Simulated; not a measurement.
# AlO2Cu, r2SCAN: a self-consistent calculation at fixed positions

Program: an electronic-structure code (development build), plane waves with its own PAW datasets. The cell matches entry 1537362 of the Crystallography Open Database, at 1.029 times its volume per atom.

## Input

Lengths are in Å, energies in eV and positions fractional. Keys for the starting density, mixing and convergence are left out.

```yaml
crystal:
  lattice:
    - [5.95199781, 0.0, 0.0]
    - [5.25041717, 2.80346567, 0.0]
    - [5.25041717, 1.31394188, 2.47647931]
  atoms:
    - { symbol: Al, position: [0.5, 0.5, 0.5] }
    - { symbol: O, position: [0.12, 0.12, 0.12] }
    - { symbol: O, position: [0.88, 0.88, 0.88] }
    - { symbol: Cu, position: [0.0, 0.0, 0.0] }
kpoints:
  mp_grid: { grid: [7, 7, 7], shift: [0.0, 0.0, 0.0] }
magnetization:
  spin_polarized: false
scf:
  occupations: { method: fermi_dirac }
  lower_state_search: "off"
hamiltonian:
  pseudopotentials: { kind: paw }
  xc: r2scan
basis:
  ecutwfc: 500
```

## Result

- Free energy: -8311.8592 eV per cell, -2077.9648 eV per atom (its zero depends on the PAW datasets)
- Energy extrapolated to zero smearing: -8311.8591 eV per cell
- Valence electrons: 34
- k-points at the start of the run: 44
- Spin: not polarised

Electrons near each atom are the smooth valence density's integral over a sphere (radii in Å: Al 1.40, O 0.95, Cu 1.40). The spheres may overlap, only waves up to 11 Å⁻¹ are summed, and the values aren't ionic charges.

| Atom | Electrons |
|---|---|
| Al 1 | 4.54 |
| O 2 | 5.93 |
| O 3 | 5.93 |
| Cu 4 | 18.38 |

Long-wave Fourier components of the smooth valence density, as its integral over the cell times exp(-iG·r), in electrons:

| h k l | d, Å | Re | Im |
|---|---|---|---|
| 1 1 1 | 5.713 | 8.44 | 0.00 |
| 2 2 2 | 2.857 | 13.0 | 0.00 |
| 0 1 0 | 2.477 | 18.8 | 0.00 |
| 1 0 0 | 2.477 | 18.8 | 0.00 |
| 0 0 1 | 2.477 | 18.8 | 0.00 |
| 0 1 1 | 2.402 | 13.5 | 0.00 |
| 1 0 1 | 2.402 | 13.5 | 0.00 |
| 1 1 0 | 2.402 | 13.5 | 0.00 |
| 1 2 1 | 2.161 | 5.33 | 0.00 |
| 2 1 1 | 2.161 | 5.33 | 0.00 |
| 1 1 2 | 2.161 | 5.33 | 0.00 |
| 1 2 2 | 2.021 | 6.54 | 0.00 |
| 2 1 2 | 2.021 | 6.54 | 0.00 |
| 2 2 1 | 2.021 | 6.54 | 0.00 |

This state isn't known to be the ground state.
